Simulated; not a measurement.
# Ge8Tb4Pt4, a composed functional +U: a self-consistent calculation at fixed positions

Program: an electronic-structure code (development build), plane waves with its own PAW datasets. The cell is a known structure type with other elements put in, then strained and with its atoms displaced. It was generated, and needn't be a real material.

## Input

Lengths are in Å, energies in eV and positions fractional. Keys for the starting density, mixing and convergence are left out.

```yaml
crystal:
  lattice:
    - [0.02966, -0.065768, 8.764149]
    - [4.468188, -0.039248, 0.014679]
    - [2.145038, 8.545871, -4.436292]
  atoms:
    - { symbol: Ge, position: [0.646722, 0.21301, 0.598392] }
    - { symbol: Ge, position: [0.037661, 0.756954, 0.424737] }
    - { symbol: Ge, position: [0.362315, 0.784922, 0.393271] }
    - { symbol: Ge, position: [0.983114, 0.178582, 0.616286] }
    - { symbol: Ge, position: [0.046631, 0.459292, 0.137109] }
    - { symbol: Ge, position: [0.96553, 0.639507, 0.852743] }
    - { symbol: Tb, position: [0.726419, 0.81612, 0.4374] }
    - { symbol: Tb, position: [0.265496, 0.253914, 0.572219] }
    - { symbol: Tb, position: [0.282963, 0.958154, 0.004354] }
    - { symbol: Tb, position: [0.705786, 0.969824, 0.979266] }
    - { symbol: Pt, position: [0.379363, 0.319605, 0.296161] }
    - { symbol: Pt, position: [0.121901, 0.655475, 0.71962] }
    - { symbol: Pt, position: [0.60816, 0.652454, 0.669521] }
    - { symbol: Pt, position: [0.910838, 0.382405, 0.262664] }
    - { symbol: Ge, position: [0.573083, 0.389609, 0.185741] }
    - { symbol: Ge, position: [0.419481, 0.568232, 0.845271] }
kpoints:
  mp_grid: { grid: [3, 4, 2], shift: [0.0, 0.0, 0.5] }
magnetization:
  spin_polarized: false
scf:
  occupations: { method: fermi_dirac, width: 0.0356 }
hamiltonian:
  pseudopotentials: { kind: paw }
  xc: { exchange: { rpw86: 0.87, rpbe: 0.13 }, correlation: pbe }
  hubbard:
    projectors: all-electron-ortho-atomic
    sites: [{ species: Tb, l: f, u_eff: 5.49 }]
basis:
  ecutwfc: 420
```

## Result

- Free energy: -124942.6499 eV per cell, -7808.9156 eV per atom (its zero depends on the PAW datasets)
- Energy extrapolated to zero smearing: -124942.6224 eV per cell
- Valence electrons: 260
- k-points at the start of the run: 12
- Spin: not polarised

Electrons near each atom are the smooth valence density's integral over a sphere (radii in Å: Ge 1.40, Tb 1.40, Pt 1.40). The spheres may overlap, only waves up to 11 Å⁻¹ are summed, and the values aren't ionic charges.

| Atom | Electrons |
|---|---|
| Ge 1 | 13.24 |
| Ge 2 | 13.19 |
| Ge 3 | 13.21 |
| Ge 4 | 13.14 |
| Ge 5 | 13.58 |
| Ge 6 | 13.12 |
| Tb 7 | 16.87 |
| Tb 8 | 16.88 |
| Tb 9 | 16.68 |
| Tb 10 | 16.61 |
| Pt 11 | 17.19 |
| Pt 12 | 17.40 |
| Pt 13 | 17.14 |
| Pt 14 | 17.35 |
| Ge 15 | 13.04 |
| Ge 16 | 13.15 |

Eigenvalues of the Hubbard occupation matrices (for one spin):

- Tb 7 4f: 0.02 0.02 0.09 1.00 1.00 1.00 1.00
- Tb 8 4f: 0.03 0.03 0.05 1.00 1.00 1.00 1.00
- Tb 9 4f: 0.01 0.01 0.13 1.00 1.00 1.00 1.00
- Tb 10 4f: 0.01 0.01 0.15 1.00 1.00 1.00 1.00

Long-wave Fourier components of the smooth valence density, as its integral over the cell times exp(-iG·r), in electrons:

| h k l | d, Å | Re | Im |
|---|---|---|---|
| 0 0 1 | 8.531 | -28.1 | 2.62 |
| 1 0 -1 | 7.842 | -3.71 | -5.42 |
| 1 0 0 | 7.749 | -0.06 | -6.79 |
| 1 0 -2 | 4.803 | -12.4 | 8.21 |
| 1 0 1 | 4.739 | 0.66 | 1.11 |
| 2 0 -1 | 4.382 | -31.2 | 11.7 |
| 0 1 0 | 4.340 | -25.8 | 10.7 |
| 0 1 1 | 4.304 | -24.7 | 10.3 |
| 0 0 2 | 4.266 | -1.21 | -4.99 |
| 1 1 0 | 3.991 | -14.3 | 15.1 |
| 1 -1 -1 | 3.970 | -13.4 | -13.6 |
| 2 0 -2 | 3.921 | 2.83 | -5.10 |
| 2 0 0 | 3.875 | 6.75 | -7.37 |
| 1 1 -1 | 3.646 | 6.10 | -11.7 |

This state isn't known to be the ground state.
